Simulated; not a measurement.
# K2FeF6Na, PBE0: a self-consistent calculation at fixed positions

Program: an electronic-structure code (development build), plane waves with its own PAW datasets. The cell is a known structure type with other elements put in, at an estimated volume. It was generated, and needn't be a real material.

## Input

Lengths are in Å, energies in eV and positions fractional. Keys for the starting density, mixing and convergence are left out.

```yaml
crystal:
  lattice:
    - [0.0, 4.163287, 4.163287]
    - [4.163287, 0.0, 4.163287]
    - [4.163287, 4.163287, 0.0]
  atoms:
    - { symbol: K, position: [0.25, 0.25, 0.25] }
    - { symbol: K, position: [0.75, 0.75, 0.75] }
    - { symbol: Fe, position: [0.0, 0.0, 0.0] }
    - { symbol: F, position: [0.7658, 0.2342, 0.2342] }
    - { symbol: F, position: [0.2342, 0.7658, 0.2342] }
    - { symbol: F, position: [0.2342, 0.7658, 0.7658] }
    - { symbol: F, position: [0.7658, 0.2342, 0.7658] }
    - { symbol: F, position: [0.2342, 0.2342, 0.7658] }
    - { symbol: F, position: [0.7658, 0.7658, 0.2342] }
    - { symbol: Na, position: [0.5, 0.5, 0.5] }
kpoints:
  mp_grid: { grid: [2, 2, 2], shift: [0, 0, 0] }
magnetization:
  spin_polarized: false
scf:
  occupations: { method: fermi_dirac }
hamiltonian:
  pseudopotentials: { kind: paw }
  xc: pbe0
basis:
  ecutwfc: 420
```

## Result

The hybrid ran on the mesh above. Its free energy and density were then corrected to a 4×4×4 mesh, by adding the change that a PBE run showed between the two meshes.

- Free energy: -13900.5309 eV per cell, -1390.0531 eV per atom (its zero depends on the PAW datasets)
- Valence electrons: 85
- k-points at the start of the run: 3
- Spin: not polarised

Electrons near each atom are the smooth valence density's integral over a sphere (radii in Å: K 1.40, Fe 1.40, F 0.96, Na 1.40). The spheres may overlap, only waves up to 11 Å⁻¹ are summed, and the values aren't ionic charges.

| Atom | Electrons |
|---|---|
| K 1 | 7.81 |
| K 2 | 7.81 |
| Fe 3 | 16.12 |
| F 4 | 6.73 |
| F 5 | 6.73 |
| F 6 | 6.73 |
| F 7 | 6.73 |
| F 8 | 6.73 |
| F 9 | 6.73 |
| Na 10 | 8.56 |

Long-wave Fourier components of the smooth valence density, as its integral over the cell times exp(-iG·r), in electrons:

| h k l | d, Å | Re | Im |
|---|---|---|---|
| 0 0 1 | 4.807 | 9.61 | 0.00 |
| 0 1 0 | 4.807 | 9.61 | 0.00 |
| 1 0 0 | 4.807 | 9.61 | 0.00 |
| 1 1 1 | 4.807 | 9.61 | 0.00 |
| 0 1 1 | 4.163 | 20.4 | 0.00 |
| 1 0 1 | 4.163 | 20.4 | 0.00 |
| 1 1 0 | 4.163 | 20.4 | 0.00 |
| 0 1 -1 | 2.944 | 17.1 | 0.00 |
| 1 0 -1 | 2.944 | 17.1 | 0.00 |
| 1 1 2 | 2.944 | 17.1 | 0.00 |
| 1 2 1 | 2.944 | 17.1 | 0.00 |
| 1 -1 0 | 2.944 | 17.1 | 0.00 |
| 2 1 1 | 2.944 | 17.1 | 0.00 |
| 0 1 2 | 2.511 | 2.93 | 0.00 |

This state isn't known to be the ground state.
